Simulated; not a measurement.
# Sc2Al2O2Os2, PBEsol: a self-consistent calculation at fixed positions

Program: an electronic-structure code (development build), plane waves with its own PAW datasets. The cell is a known structure type with other elements put in, at an estimated volume. It was generated, and needn't be a real material.

## Input

Lengths are in Å, energies in eV and positions fractional. Keys for the starting density, mixing and convergence are left out.

```yaml
crystal:
  lattice:
    - [1.714362, 2.969355, 0.0]
    - [-1.714362, 2.969355, 0.0]
    - [0.0, -1.97957, 10.558553]
  atoms:
    - { symbol: Sc, position: [0.0, 0.0, 0.0] }
    - { symbol: Sc, position: [0.5, 0.5, 0.5] }
    - { symbol: Al, position: [0.73919, 0.73919, 0.21757] }
    - { symbol: Al, position: [0.26081, 0.26081, 0.78243] }
    - { symbol: O, position: [0.19972, 0.19972, 0.59916] }
    - { symbol: O, position: [0.80028, 0.80028, 0.40084] }
    - { symbol: Os, position: [0.61816, 0.61816, 0.85448] }
    - { symbol: Os, position: [0.38184, 0.38184, 0.14552] }
kpoints:
  mp_grid: { grid: [6, 6, 2], shift: [0.5, 0.5, 0.0] }
magnetization:
  spin_polarized: false
scf:
  occupations: { method: fermi_dirac }
  lower_state_search: "off"
hamiltonian:
  pseudopotentials: { kind: paw }
  xc: pbesol
basis:
  ecutwfc: 420
```

## Result

- Free energy: -28893.4342 eV per cell, -3611.6793 eV per atom (its zero depends on the PAW datasets)
- Energy extrapolated to zero smearing: -28893.4025 eV per cell
- Valence electrons: 72
- k-points at the start of the run: 24
- Spin: not polarised

Electrons near each atom are the smooth valence density's integral over a sphere (radii in Å: Sc 1.40, Al 1.40, O 0.95, Os 1.40). The spheres may overlap, only waves up to 11 Å⁻¹ are summed, and the values aren't ionic charges.

| Atom | Electrons |
|---|---|
| Sc 1 | 10.52 |
| Sc 2 | 9.57 |
| Al 3 | 4.10 |
| Al 4 | 4.10 |
| O 5 | 5.67 |
| O 6 | 5.67 |
| Os 7 | 15.77 |
| Os 8 | 15.77 |

Long-wave Fourier components of the smooth valence density, as its integral over the cell times exp(-iG·r), in electrons:

| h k l | d, Å | Re | Im |
|---|---|---|---|
| 0 0 1 | 10.559 | 10.2 | 0.00 |
| 0 0 2 | 5.279 | 11.1 | 0.00 |
| 0 0 3 | 3.519 | -17.8 | 0.00 |
| 0 1 0 | 2.956 | -10.6 | 0.00 |
| 1 0 0 | 2.956 | -10.6 | 0.00 |
| 1 1 -1 | 2.956 | -10.6 | 0.00 |
| 1 1 0 | 2.918 | 5.81 | 0.00 |
| 0 1 -1 | 2.918 | 5.81 | 0.00 |
| 1 0 -1 | 2.918 | 5.81 | 0.00 |
| 0 1 1 | 2.780 | -1.69 | 0.00 |
| 1 0 1 | 2.780 | -1.69 | 0.00 |
| 1 1 -2 | 2.780 | -1.69 | 0.00 |
| 0 1 -2 | 2.689 | 21.9 | 0.00 |
| 1 0 -2 | 2.689 | 21.9 | 0.00 |

This state isn't known to be the ground state.
